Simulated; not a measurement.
# Ba2Si2Zn2, PBE: a self-consistent calculation at fixed positions

Program: an electronic-structure code (development build), plane waves with its own PAW datasets. The cell is strained, with displaced atoms. It was generated, and needn't be a real material.

## Input

Lengths are in Å, energies in eV and positions fractional. Keys for the starting density, mixing and convergence are left out.

```yaml
crystal:
  lattice:
    - [2.129091, 3.756359, -0.002538]
    - [-2.118352, 3.750159, -0.042847]
    - [0.088969, -0.057836, 9.305971]
  atoms:
    - { symbol: Ba, position: [0.996063, 0.015314, 0.002009] }
    - { symbol: Ba, position: [0.016904, 0.991803, 0.501973] }
    - { symbol: Si, position: [0.337925, 0.332509, 0.251929] }
    - { symbol: Si, position: [0.655683, 0.677617, 0.747801] }
    - { symbol: Zn, position: [0.323218, 0.333397, 0.755242] }
    - { symbol: Zn, position: [0.661252, 0.668757, 0.245802] }
kpoints:
  mp_grid: { grid: [5, 5, 2], shift: [0.0, 0.5, 0.0] }
magnetization:
  spin_polarized: false
scf:
  occupations: { method: fermi_dirac }
  lower_state_search: "off"
hamiltonian:
  pseudopotentials: { kind: paw }
  xc: pbe
basis:
  ecutwfc: 420
```

## Result

- Free energy: -19810.9048 eV per cell, -3301.8175 eV per atom (its zero depends on the PAW datasets)
- Energy extrapolated to zero smearing: -19810.8771 eV per cell
- Valence electrons: 52
- k-points at the start of the run: 26
- Spin: not polarised

Electrons near each atom are the smooth valence density's integral over a sphere (radii in Å: Ba 1.40, Si 1.40, Zn 1.40). The spheres may overlap, only waves up to 11 Å⁻¹ are summed, and the values aren't ionic charges.

| Atom | Electrons |
|---|---|
| Ba 1 | 7.40 |
| Ba 2 | 7.40 |
| Si 3 | 3.33 |
| Si 4 | 3.33 |
| Zn 5 | 11.40 |
| Zn 6 | 11.40 |

Long-wave Fourier components of the smooth valence density, as the integral over the cell of the density times exp(-iG·r), in electrons:

| h k l | d, Å | Re | Im |
|---|---|---|---|
| 0 0 1 | 9.304 | 0.59 | -0.01 |
| 0 0 2 | 4.652 | -13.1 | -0.18 |
| 1 1 0 | 3.753 | -1.92 | -1.00 |
| 1 0 0 | 3.701 | -1.58 | -0.87 |
| 0 1 0 | 3.691 | -1.44 | -0.10 |
| 1 1 -1 | 3.495 | 12.4 | 0.66 |
| 1 1 1 | 3.466 | -12.9 | -0.72 |
| 0 1 -1 | 3.458 | -13.1 | -0.68 |
| 1 0 1 | 3.451 | 12.9 | 1.21 |
| 1 0 -1 | 3.427 | -13.3 | -0.23 |
| 0 1 1 | 3.405 | 12.6 | -0.69 |
| 0 0 3 | 3.101 | -1.45 | 0.01 |
| 1 1 -2 | 2.939 | 17.1 | 0.20 |
| 0 1 -2 | 2.924 | 14.8 | -0.01 |

This state isn't known to be the ground state.
